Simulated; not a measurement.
# Pd4Ge4, a composed functional: a self-consistent calculation at fixed positions

Program: an electronic-structure code (development build), plane waves with its own PAW datasets. The cell is a known structure type with other elements put in, at an estimated volume. It was generated, and needn't be a real material.

## Input

Lengths are in Å, energies in eV and positions fractional. Keys for the starting density, mixing and convergence are left out.

```yaml
crystal:
  lattice:
    - [6.514123, 0.0, 0.0]
    - [0.0, 5.730016, 0.0]
    - [0.0, 0.0, 3.267114]
  atoms:
    - { symbol: Pd, position: [0.202, 0.007, 0.25] }
    - { symbol: Pd, position: [0.798, 0.993, 0.75] }
    - { symbol: Pd, position: [0.702, 0.493, 0.75] }
    - { symbol: Pd, position: [0.298, 0.507, 0.25] }
    - { symbol: Ge, position: [0.564, 0.191, 0.25] }
    - { symbol: Ge, position: [0.436, 0.809, 0.75] }
    - { symbol: Ge, position: [0.064, 0.309, 0.75] }
    - { symbol: Ge, position: [0.936, 0.691, 0.25] }
kpoints:
  mp_grid: { grid: [3, 3, 6], shift: [0.5, 0.5, 0.5] }
magnetization:
  spin_polarized: false
scf:
  occupations: { method: fermi_dirac }
  lower_state_search: "off"
hamiltonian:
  pseudopotentials: { kind: paw }
  xc: { exchange: { slater: 0.84, pbe: 0.16 }, correlation: pbesol }
basis:
  ecutwfc: 420
```

## Result

- Free energy: -44144.3370 eV per cell, -5518.0421 eV per atom (its zero depends on the PAW datasets)
- Energy extrapolated to zero smearing: -44144.2845 eV per cell
- Valence electrons: 128
- k-points at the start of the run: 12
- Spin: not polarised

Electrons near each atom are the smooth valence density's integral over a sphere (radii in Å: Pd 1.40, Ge 1.40). The spheres may overlap, only waves up to 11 Å⁻¹ are summed, and the values aren't ionic charges.

| Atom | Electrons |
|---|---|
| Pd 1 | 17.63 |
| Pd 2 | 17.63 |
| Pd 3 | 17.63 |
| Pd 4 | 17.63 |
| Ge 5 | 13.23 |
| Ge 6 | 13.23 |
| Ge 7 | 13.23 |
| Ge 8 | 13.23 |

Long-wave Fourier components of the smooth valence density, as its integral over the cell times exp(-iG·r), in electrons:

| h k l | d, Å | Re | Im |
|---|---|---|---|
| 1 1 0 | 4.302 | 1.89 | 0.00 |
| 1 -1 0 | 4.302 | 1.89 | 0.00 |
| 2 0 0 | 3.257 | -12.8 | 0.00 |
| 1 0 1 | 2.920 | -28.5 | 0.00 |
| 1 0 -1 | 2.920 | 28.5 | 0.00 |
| 0 2 0 | 2.865 | 16.9 | 0.00 |
| 2 1 0 | 2.832 | -26.0 | 0.00 |
| 2 -1 0 | 2.832 | 26.0 | 0.00 |
| 1 2 0 | 2.623 | 5.94 | 0.00 |
| 1 -2 0 | 2.623 | -5.94 | 0.00 |
| 1 1 1 | 2.602 | 29.7 | 0.00 |
| 1 1 -1 | 2.602 | -29.7 | 0.00 |
| 1 -1 1 | 2.602 | -29.7 | 0.00 |
| 1 -1 -1 | 2.602 | 29.7 | 0.00 |

This state isn't known to be the ground state.
